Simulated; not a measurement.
# Hg8O4Cl4, a composed functional: a self-consistent calculation at fixed positions

Program: an electronic-structure code (development build), plane waves with its own PAW datasets. The cell is a crystal's, with a point defect. It was generated, and needn't be a real material.

## Input

Lengths are in Å, energies in eV and positions fractional. Keys for the starting density, mixing and convergence are left out.

```yaml
crystal:
  lattice:
    - [0.073661, 5.864431, 0.003256]
    - [6.002188, -2.85765, -0.004845]
    - [2.57552, 0.026712, -9.185166]
  atoms:
    - { symbol: Hg, position: [0.509213, 0.507369, 0.976989] }
    - { symbol: Hg, position: [0.999446, 0.493202, 0.52227] }
    - { symbol: Hg, position: [0.622354, 0.037225, 0.746858] }
    - { symbol: O, position: [0.402373, 0.027571, 0.253367] }
    - { symbol: Hg, position: [0.143448, 0.908968, 0.90043] }
    - { symbol: Hg, position: [0.24476, 0.114577, 0.571737] }
    - { symbol: Hg, position: [0.88385, 0.114292, 0.109978] }
    - { symbol: Hg, position: [0.732927, 0.894164, 0.400468] }
    - { symbol: O, position: [0.241433, 0.168771, 0.042621] }
    - { symbol: O, position: [0.075612, 0.81807, 0.440036] }
    - { symbol: Hg, position: [0.750679, 0.873309, 0.906535] }
    - { symbol: O, position: [0.928063, 0.14672, 0.551063] }
    - { symbol: Cl, position: [0.476989, 0.361451, 0.382578] }
    - { symbol: Cl, position: [0.13862, 0.635084, 0.142668] }
    - { symbol: Cl, position: [0.509861, 0.606883, 0.642122] }
    - { symbol: Cl, position: [0.873996, 0.374614, 0.855252] }
kpoints:
  mp_grid: { grid: [4, 3, 2], shift: [0.5, 0.0, 0.0] }
magnetization:
  spin_polarized: false
scf:
  occupations: { method: methfessel_paxton, width: 0.0295 }
  lower_state_search: "off"
hamiltonian:
  pseudopotentials: { kind: paw }
  xc: { exchange: r2scan, correlation: pbesol }
total_charge: -2
basis:
  ecutwfc: 500
```

## Result

- Free energy: -117321.6904 eV per cell, -7332.6056 eV per atom (its zero depends on the PAW datasets)
- Energy extrapolated to zero smearing: -117321.6905 eV per cell
- Valence electrons: 214
- k-points at the start of the run: 12
- Spin: not polarised

Electrons near each atom are the smooth valence density's integral over a sphere (radii in Å: Hg 1.40, O 0.95, Cl 1.28). The spheres may overlap, only waves up to 11 Å⁻¹ are summed, and the values aren't ionic charges.

| Atom | Electrons |
|---|---|
| Hg 1 | 19.10 |
| Hg 2 | 18.75 |
| Hg 3 | 19.66 |
| O 4 | 5.30 |
| Hg 5 | 19.00 |
| Hg 6 | 19.05 |
| Hg 7 | 18.70 |
| Hg 8 | 18.53 |
| O 9 | 5.66 |
| O 10 | 5.61 |
| Hg 11 | 20.45 |
| O 12 | 5.75 |
| Cl 13 | 6.51 |
| Cl 14 | 6.26 |
| Cl 15 | 6.32 |
| Cl 16 | 6.35 |

Long-wave Fourier components of the smooth valence density, as its integral over the cell times exp(-iG·r), in electrons:

| h k l | d, Å | Re | Im |
|---|---|---|---|
| 0 0 1 | 9.184 | 6.59 | 23.7 |
| 0 1 0 | 5.813 | 46.4 | 0.05 |
| 0 1 1 | 5.650 | 4.14 | 17.5 |
| 1 0 0 | 5.287 | 11.6 | 17.9 |
| 1 -1 0 | 5.185 | 21.0 | 15.7 |
| 1 0 1 | 4.845 | -13.1 | 0.35 |
| 1 -1 -1 | 4.770 | 14.1 | 10.0 |
| 0 0 2 | 4.592 | 48.0 | 14.5 |
| 0 1 -1 | 4.403 | 8.26 | -0.82 |
| 1 0 -1 | 4.358 | -7.66 | 16.5 |
| 1 -1 1 | 4.297 | 24.4 | 1.62 |
| 0 1 2 | 4.197 | -59.8 | 13.0 |
| 1 0 2 | 3.697 | 2.25 | -22.4 |
| 1 -1 -2 | 3.666 | 25.3 | -20.3 |

This state isn't known to be the ground state.
